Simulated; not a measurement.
# Bi2NdBrO4, PBE: a self-consistent calculation at fixed positions

Program: an electronic-structure code (development build), plane waves with its own PAW datasets. The cell is a known structure type with other elements put in, then strained and with its atoms displaced. It was generated, and needn't be a real material.

## Input

Lengths are in Å, energies in eV and positions fractional. Keys for the starting density, mixing and convergence are left out.

```yaml
crystal:
  lattice:
    - [3.957428, 0.000554, 0.000527]
    - [0.000554, 3.955096, 0.001476]
    - [0.00128, 0.003582, 9.601798]
  atoms:
    - { symbol: Bi, position: [0.490042, 0.516498, 0.748394] }
    - { symbol: Bi, position: [0.5133, 0.497552, 0.269012] }
    - { symbol: Nd, position: [0.999893, 0.993175, 0.004407] }
    - { symbol: Br, position: [0.990751, 0.012363, 0.503987] }
    - { symbol: O, position: [0.498421, 0.013497, 0.857392] }
    - { symbol: O, position: [0.006324, 0.498272, 0.860253] }
    - { symbol: O, position: [0.503107, 0.012386, 0.147635] }
    - { symbol: O, position: [0.985999, 0.492281, 0.142937] }
kpoints:
  mp_grid: { grid: [5, 5, 2], shift: [0.0, 0.5, 0.0] }
magnetization:
  spin_polarized: false
scf:
  occupations: { method: fermi_dirac }
  lower_state_search: "off"
hamiltonian:
  pseudopotentials: { kind: paw }
  xc: pbe
basis:
  ecutwfc: 420
```

## Result

- Free energy: -37180.6007 eV per cell, -4647.5751 eV per atom (its zero depends on the PAW datasets)
- Energy extrapolated to zero smearing: -37180.3008 eV per cell
- Valence electrons: 75
- k-points at the start of the run: 26
- Spin: not polarised

Electrons near each atom are the smooth valence density's integral over a sphere (radii in Å: Bi 1.40, Nd 1.40, Br 1.40, O 0.95). The spheres may overlap, only waves up to 11 Å⁻¹ are summed, and the values aren't ionic charges.

| Atom | Electrons |
|---|---|
| Bi 1 | 12.72 |
| Bi 2 | 12.63 |
| Nd 3 | 11.59 |
| Br 4 | 6.03 |
| O 5 | 5.69 |
| O 6 | 5.69 |
| O 7 | 5.66 |
| O 8 | 5.66 |

Long-wave Fourier components of the smooth valence density, as its integral over the cell times exp(-iG·r), in electrons:

| h k l | d, Å | Re | Im |
|---|---|---|---|
| 0 0 1 | 9.602 | 19.1 | -0.28 |
| 0 0 2 | 4.801 | -11.9 | 1.71 |
| 1 0 0 | 3.957 | -6.74 | 0.76 |
| 0 1 0 | 3.955 | -6.75 | -0.23 |
| 1 0 1 | 3.659 | 7.68 | -0.31 |
| 1 0 -1 | 3.659 | 3.79 | 0.04 |
| 0 1 1 | 3.658 | 4.14 | -0.23 |
| 0 1 -1 | 3.656 | 6.56 | 0.16 |
| 0 0 3 | 3.201 | -9.96 | -0.23 |
| 1 0 2 | 3.054 | 26.4 | -2.28 |
| 0 1 2 | 3.054 | 24.9 | -2.61 |
| 1 0 -2 | 3.053 | 25.2 | 2.20 |
| 0 1 -2 | 3.051 | 25.0 | 1.78 |
| 1 1 0 | 2.798 | 5.76 | -0.30 |

This state isn't known to be the ground state.
